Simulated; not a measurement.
# Tl5Pd4Si6, a composed functional: a self-consistent calculation at fixed positions

Program: an electronic-structure code (development build), plane waves with its own PAW datasets. The cell is a known structure type with other elements put in, at an estimated volume. It was generated, and needn't be a real material.

## Input

Lengths are in Å, energies in eV and positions fractional. Keys for the starting density, mixing and convergence are left out.

```yaml
crystal:
  lattice:
    - [-2.130059, 5.066998, 7.048418]
    - [4.260118, 0.0, 0.0]
    - [2.130059, 5.066998, -7.048418]
  atoms:
    - { symbol: Tl, position: [0.0, 0.0, 0.0] }
    - { symbol: Tl, position: [0.27248, 0.27248, 0.72752] }
    - { symbol: Tl, position: [0.72752, 0.72752, 0.27248] }
    - { symbol: Tl, position: [0.6719, 0.5, 0.6719] }
    - { symbol: Tl, position: [0.3281, 0.5, 0.3281] }
    - { symbol: Pd, position: [0.43572, 0.16844, 0.09884] }
    - { symbol: Pd, position: [0.90116, 0.16844, 0.56428] }
    - { symbol: Pd, position: [0.56428, 0.83156, 0.90116] }
    - { symbol: Pd, position: [0.09884, 0.83156, 0.43572] }
    - { symbol: Si, position: [0.72997, 0.35364, 0.02269] }
    - { symbol: Si, position: [0.97731, 0.35364, 0.27003] }
    - { symbol: Si, position: [0.27003, 0.64636, 0.97731] }
    - { symbol: Si, position: [0.02269, 0.64636, 0.72997] }
    - { symbol: Si, position: [0.41114, 0.91114, 0.58886] }
    - { symbol: Si, position: [0.58886, 0.08886, 0.41114] }
kpoints:
  mp_grid: { grid: [3, 5, 3], shift: [0.5, 0.5, 0.5] }
magnetization:
  spin_polarized: false
scf:
  occupations: { method: fermi_dirac }
  lower_state_search: "off"
hamiltonian:
  pseudopotentials: { kind: paw }
  xc: { exchange: r2scan, correlation: pbe }
basis:
  ecutwfc: 500
```

## Result

- Free energy: -89056.8875 eV per cell, -5937.1258 eV per atom (its zero depends on the PAW datasets)
- Energy extrapolated to zero smearing: -89056.7809 eV per cell
- Valence electrons: 161
- k-points at the start of the run: 16
- Spin: not polarised

Electrons near each atom are the smooth valence density's integral over a sphere (radii in Å: Tl 1.40, Pd 1.40, Si 1.40). The spheres may overlap, only waves up to 11 Å⁻¹ are summed, and the values aren't ionic charges.

| Atom | Electrons |
|---|---|
| Tl 1 | 11.21 |
| Tl 2 | 11.30 |
| Tl 3 | 11.30 |
| Tl 4 | 11.29 |
| Tl 5 | 11.29 |
| Pd 6 | 17.24 |
| Pd 7 | 17.24 |
| Pd 8 | 17.24 |
| Pd 9 | 17.24 |
| Si 10 | 3.17 |
| Si 11 | 3.17 |
| Si 12 | 3.17 |
| Si 13 | 3.17 |
| Si 14 | 3.24 |
| Si 15 | 3.24 |

Long-wave Fourier components of the smooth valence density, as its integral over the cell times exp(-iG·r), in electrons:

| h k l | d, Å | Re | Im |
|---|---|---|---|
| 0 0 1 | 8.228 | -6.13 | 0.00 |
| 1 0 0 | 8.228 | -6.13 | 0.00 |
| 1 0 -1 | 7.048 | -22.6 | 0.00 |
| 1 0 1 | 5.067 | -35.4 | 0.00 |
| 1 0 -2 | 4.263 | 9.25 | 0.00 |
| 2 0 -1 | 4.263 | 9.25 | 0.00 |
| 0 0 2 | 4.114 | 12.0 | 0.00 |
| 2 0 0 | 4.114 | 12.0 | 0.00 |
| 0 1 0 | 4.078 | 14.7 | 0.00 |
| 1 -1 -1 | 4.078 | 14.8 | 0.00 |
| 0 1 1 | 3.927 | 19.5 | 0.00 |
| 1 -1 0 | 3.927 | 19.5 | 0.00 |
| 2 0 -2 | 3.524 | 6.50 | 0.00 |
| 0 1 -1 | 3.431 | 2.86 | 0.00 |

This state isn't known to be the ground state.
